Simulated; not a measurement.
# SrZrO3, HSE06: a self-consistent calculation at fixed positions

Program: an electronic-structure code (development build), plane waves with its own PAW datasets. The cell is a known structure type with other elements put in, at an estimated volume. It was generated, and needn't be a real material.

## Input

Lengths are in Å, energies in eV and positions fractional. Keys for the starting density, mixing and convergence are left out.

```yaml
crystal:
  lattice:
    - [4.094808, 0.0, 0.0]
    - [0.0, 4.094808, 0.0]
    - [0.0, 0.0, 4.094808]
  atoms:
    - { symbol: Sr, position: [0.0, 0.0, 0.0] }
    - { symbol: Zr, position: [0.5, 0.5, 0.5] }
    - { symbol: O, position: [0.5, 0.5, 0.0] }
    - { symbol: O, position: [0.0, 0.5, 0.5] }
    - { symbol: O, position: [0.5, 0.0, 0.5] }
kpoints:
  mp_grid: { grid: [3, 3, 3], shift: [0, 0, 0] }
magnetization:
  spin_polarized: false
scf:
  occupations: { method: fermi_dirac }
hamiltonian:
  pseudopotentials: { kind: paw }
  xc: hse06
basis:
  ecutwfc: 420
```

## Result

The hybrid ran on the mesh above. Its free energy and density were then corrected to a 5×5×5 mesh, by adding the change that a PBE run showed between the two meshes.

- Free energy: -9443.6721 eV per cell, -1888.7344 eV per atom (its zero depends on the PAW datasets)
- Valence electrons: 40
- k-points at the start of the run: 4
- Spin: not polarised

Electrons near each atom are the smooth valence density's integral over a sphere (radii in Å: Sr 1.40, Zr 1.40, O 0.95). The spheres may overlap, only waves up to 11 Å⁻¹ are summed, and the values aren't ionic charges.

| Atom | Electrons |
|---|---|
| Sr 1 | 7.96 |
| Zr 2 | 10.68 |
| O 3 | 5.80 |
| O 4 | 5.80 |
| O 5 | 5.80 |

Long-wave Fourier components of the smooth valence density, as its integral over the cell times exp(-iG·r), in electrons:

| h k l | d, Å | Re | Im |
|---|---|---|---|
| 0 0 1 | 4.095 | -6.84 | 0.00 |
| 0 1 0 | 4.095 | -6.84 | 0.00 |
| 1 0 0 | 4.095 | -6.84 | 0.00 |
| 0 1 1 | 2.896 | 5.55 | 0.00 |
| 0 1 -1 | 2.896 | 5.55 | 0.00 |
| 1 0 1 | 2.896 | 5.55 | 0.00 |
| 1 0 -1 | 2.896 | 5.55 | 0.00 |
| 1 1 0 | 2.896 | 5.55 | 0.00 |
| 1 -1 0 | 2.896 | 5.55 | 0.00 |
| 1 1 1 | 2.364 | 10.3 | 0.00 |
| 1 1 -1 | 2.364 | 10.3 | 0.00 |
| 1 -1 1 | 2.364 | 10.3 | 0.00 |
| 1 -1 -1 | 2.364 | 10.3 | 0.00 |
| 0 0 2 | 2.047 | 15.3 | 0.00 |

This state isn't known to be the ground state.
